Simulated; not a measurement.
# SbNi2Li3O6, a composed functional: a self-consistent calculation at fixed positions

Program: an electronic-structure code (development build), plane waves with its own PAW datasets. The cell is strained, with displaced atoms. It was generated, and needn't be a real material.

## Input

Lengths are in Å, energies in eV and positions fractional. Keys for the starting density, mixing and convergence are left out.

```yaml
crystal:
  lattice:
    - [2.65596, 4.480403, -0.003407]
    - [2.730866, -4.523693, -0.065511]
    - [1.871251, -0.048149, -5.057357]
  atoms:
    - { symbol: Sb, position: [0.969141, 0.966641, 0.989963] }
    - { symbol: Ni, position: [0.343328, 0.690748, 0.982854] }
    - { symbol: Ni, position: [0.695014, 0.366743, 0.978881] }
    - { symbol: Li, position: [0.149212, 0.813367, 0.48984] }
    - { symbol: Li, position: [0.854901, 0.198792, 0.524632] }
    - { symbol: Li, position: [0.481829, 0.486419, 0.512282] }
    - { symbol: O, position: [0.743653, 0.742566, 0.78905] }
    - { symbol: O, position: [0.252806, 0.226225, 0.216882] }
    - { symbol: O, position: [0.463687, 0.102353, 0.748762] }
    - { symbol: O, position: [0.873235, 0.593829, 0.240782] }
    - { symbol: O, position: [0.566993, 0.846635, 0.229887] }
    - { symbol: O, position: [0.114276, 0.446984, 0.726934] }
kpoints:
  mp_grid: { grid: [4, 4, 4], shift: [0.5, 0.5, 0.0] }
magnetization:
  spin_polarized: false
scf:
  occupations: { method: fermi_dirac }
  lower_state_search: "off"
hamiltonian:
  pseudopotentials: { kind: paw }
  xc: { exchange: { rpbe: 0.18, rpw86: 0.82 }, correlation: lda }
basis:
  ecutwfc: 420
```

## Result

- Free energy: -22480.0264 eV per cell, -1873.3355 eV per atom (its zero depends on the PAW datasets)
- Energy extrapolated to zero smearing: -22479.8219 eV per cell
- Valence electrons: 96
- k-points at the start of the run: 32
- Spin: not polarised

Electrons near each atom are the smooth valence density's integral over a sphere (radii in Å: Sb 1.40, Ni 1.38, Li 1.40, O 0.95). The spheres may overlap, only waves up to 11 Å⁻¹ are summed, and the values aren't ionic charges.

| Atom | Electrons |
|---|---|
| Sb 1 | 13.66 |
| Ni 2 | 17.69 |
| Ni 3 | 17.69 |
| Li 4 | 3.03 |
| Li 5 | 3.12 |
| Li 6 | 3.41 |
| O 7 | 5.83 |
| O 8 | 5.61 |
| O 9 | 5.65 |
| O 10 | 5.76 |
| O 11 | 5.73 |
| O 12 | 5.66 |

Long-wave Fourier components of the smooth valence density, as its integral over the cell times exp(-iG·r), in electrons:

| h k l | d, Å | Re | Im |
|---|---|---|---|
| 0 0 1 | 5.033 | 39.0 | 4.86 |
| 1 -1 0 | 4.501 | -2.72 | -1.53 |
| 0 1 0 | 4.410 | -7.46 | 7.40 |
| 1 0 0 | 4.370 | -5.13 | 4.73 |
| 0 1 1 | 4.017 | -1.39 | 4.71 |
| 1 0 1 | 3.951 | -5.15 | 3.87 |
| 1 -1 -1 | 3.377 | -1.60 | 3.39 |
| 1 -1 1 | 3.333 | -4.06 | -6.20 |
| 1 0 -1 | 2.891 | -4.00 | 5.34 |
| 0 1 -1 | 2.889 | -5.91 | 7.00 |
| 1 1 1 | 2.663 | 18.8 | -1.71 |
| 1 -2 0 | 2.589 | 29.7 | 2.50 |
| 0 1 2 | 2.570 | -8.29 | 0.67 |
| 2 -1 0 | 2.565 | 30.5 | -0.07 |

This state isn't known to be the ground state.
